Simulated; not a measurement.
# Bi2O4IZr, PBE: a self-consistent calculation at fixed positions

Program: an electronic-structure code (development build), plane waves with its own PAW datasets. The cell is a known structure type with other elements put in, then strained and with its atoms displaced. It was generated, and needn't be a real material.

## Input

Lengths are in Å, energies in eV and positions fractional. Keys for the starting density, mixing and convergence are left out.

```yaml
crystal:
  lattice:
    - [3.941067, 0.089567, 0.101217]
    - [0.089567, 4.026638, -0.026949]
    - [0.239735, -0.063828, 9.105215]
  atoms:
    - { symbol: Bi, position: [0.498488, 0.502399, 0.729907] }
    - { symbol: Bi, position: [0.507096, 0.491509, 0.268823] }
    - { symbol: O, position: [0.498693, 0.004877, 0.848074] }
    - { symbol: O, position: [0.000331, 0.491492, 0.850257] }
    - { symbol: O, position: [0.493909, 0.002496, 0.151876] }
    - { symbol: O, position: [0.989646, 0.51442, 0.148803] }
    - { symbol: I, position: [0.00937, 0.017268, 0.500222] }
    - { symbol: Zr, position: [0.0076, 0.003165, 0.998259] }
kpoints:
  mp_grid: { grid: [5, 5, 2], shift: [0.5, 0.0, 0.0] }
magnetization:
  spin_polarized: false
scf:
  occupations: { method: fermi_dirac }
  lower_state_search: "off"
hamiltonian:
  pseudopotentials: { kind: paw }
  xc: pbe
basis:
  ecutwfc: 420
```

## Result

- Free energy: -38762.2739 eV per cell, -4845.2842 eV per atom (its zero depends on the PAW datasets)
- Energy extrapolated to zero smearing: -38762.2052 eV per cell
- Valence electrons: 83
- k-points at the start of the run: 26
- Spin: not polarised

Electrons near each atom are the smooth valence density's integral over a sphere (radii in Å: Bi 1.40, O 0.95, I 1.40, Zr 1.40). The spheres may overlap, only waves up to 11 Å⁻¹ are summed, and the values aren't ionic charges.

| Atom | Electrons |
|---|---|
| Bi 1 | 12.73 |
| Bi 2 | 12.75 |
| O 3 | 5.65 |
| O 4 | 5.65 |
| O 5 | 5.64 |
| O 6 | 5.66 |
| I 7 | 15.14 |
| Zr 8 | 9.67 |

Long-wave Fourier components of the smooth valence density, as its integral over the cell times exp(-iG·r), in electrons:

| h k l | d, Å | Re | Im |
|---|---|---|---|
| 0 0 1 | 9.095 | 5.21 | 0.14 |
| 0 0 2 | 4.548 | -6.14 | -0.05 |
| 0 1 0 | 4.023 | -0.06 | -1.93 |
| 1 0 0 | 3.934 | -0.04 | -0.66 |
| 0 1 -1 | 3.701 | -2.42 | 1.10 |
| 1 0 1 | 3.682 | -1.59 | 0.49 |
| 0 1 1 | 3.659 | -2.38 | 1.21 |
| 1 0 -1 | 3.544 | -2.82 | 0.25 |
| 1 0 2 | 3.056 | 32.0 | -0.95 |
| 0 1 -2 | 3.037 | 30.3 | -1.14 |
| 0 0 3 | 3.032 | -15.8 | 0.23 |
| 0 1 2 | 2.990 | 31.5 | -0.69 |
| 1 0 -2 | 2.901 | 30.2 | -1.30 |
| 1 1 0 | 2.879 | 12.6 | -2.11 |

This state isn't known to be the ground state.
